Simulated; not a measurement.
# Li4F4Se4Cd2Na2, RPBE: a self-consistent calculation at fixed positions

Program: an electronic-structure code (development build), plane waves with its own PAW datasets. The cell is a stack of two films. It was generated, and needn't be a real material.

## Input

Lengths are in Å, energies in eV and positions fractional. Keys for the starting density, mixing and convergence are left out.

```yaml
crystal:
  lattice:
    - [3.280878, -0.001492, 0.028635]
    - [1.641729, -2.805153, 0.012939]
    - [0.246695, 0.013716, 28.09578]
  atoms:
    - { symbol: Li, position: [0.317561, 0.311365, 0.017004] }
    - { symbol: Li, position: [0.64246, 0.642042, 0.080409] }
    - { symbol: Li, position: [0.997169, 0.974674, 0.147707] }
    - { symbol: Li, position: [0.294625, 0.337103, 0.210107] }
    - { symbol: F, position: [0.984888, 0.97505, 0.047553] }
    - { symbol: F, position: [0.329121, 0.298441, 0.113284] }
    - { symbol: F, position: [0.642308, 0.66493, 0.180069] }
    - { symbol: F, position: [0.973233, 0.984576, 0.246313] }
    - { symbol: Se, position: [0.049115, 0.195123, 0.322998] }
    - { symbol: Se, position: [0.400698, 0.511737, 0.681736] }
    - { symbol: Se, position: [0.061533, 0.178862, 0.480585] }
    - { symbol: Se, position: [0.363994, 0.54873, 0.838135] }
    - { symbol: Cd, position: [0.722853, 0.866897, 0.404697] }
    - { symbol: Cd, position: [0.715779, 0.874407, 0.758956] }
    - { symbol: Na, position: [0.69377, 0.89406, 0.935665] }
    - { symbol: Na, position: [0.716496, 0.866233, 0.581046] }
kpoints:
  mp_grid: { grid: [6, 6, 1], shift: [0.0, 0.5, 0.0] }
magnetization:
  spin_polarized: false
scf:
  occupations: { method: cold, width: 0.048 }
  lower_state_search: "off"
hamiltonian:
  pseudopotentials: { kind: paw }
  xc: rpbe
basis:
  ecutwfc: 420
```

## Result

- Free energy: -45475.0819 eV per cell, -2842.1926 eV per atom (its zero depends on the PAW datasets)
- Energy extrapolated to zero smearing: -45475.0808 eV per cell
- Valence electrons: 162
- k-points at the start of the run: 18
- Spin: not polarised

Electrons near each atom are the smooth valence density's integral over a sphere (radii in Å: Li 1.40, F 0.96, Se 1.40, Cd 1.40, Na 1.40). The spheres may overlap, only waves up to 11 Å⁻¹ are summed, and the values aren't ionic charges.

| Atom | Electrons |
|---|---|
| Li 1 | 2.93 |
| Li 2 | 3.21 |
| Li 3 | 3.18 |
| Li 4 | 3.15 |
| F 5 | 6.74 |
| F 6 | 6.76 |
| F 7 | 6.76 |
| F 8 | 6.68 |
| Se 9 | 14.63 |
| Se 10 | 14.86 |
| Se 11 | 14.87 |
| Se 12 | 14.84 |
| Cd 13 | 18.66 |
| Cd 14 | 18.64 |
| Na 15 | 8.31 |
| Na 16 | 8.19 |

Long-wave Fourier components of the smooth valence density, as its integral over the cell times exp(-iG·r), in electrons:

| h k l | d, Å | Re | Im |
|---|---|---|---|
| 0 0 1 | 28.093 | -12.8 | 1.38 |
| 0 0 2 | 14.046 | -16.9 | 14.1 |
| 0 0 3 | 9.364 | -4.44 | -31.2 |
| 0 0 4 | 7.023 | 0.53 | 4.15 |
| 0 0 5 | 5.619 | -0.74 | -1.38 |
| 0 0 6 | 4.682 | -0.66 | 0.19 |
| 0 0 7 | 4.013 | -0.86 | -2.35 |
| 0 0 8 | 3.512 | -13.9 | 6.26 |
| 0 0 9 | 3.121 | -7.30 | -1.27 |
| 1 1 0 | 2.833 | -10.5 | 13.3 |
| 1 0 0 | 2.831 | -0.21 | 15.6 |
| 1 1 1 | 2.823 | -16.4 | 16.1 |
| 1 0 1 | 2.821 | -13.5 | -37.1 |
| 1 1 -1 | 2.814 | 34.5 | 9.69 |

This state isn't known to be the ground state.
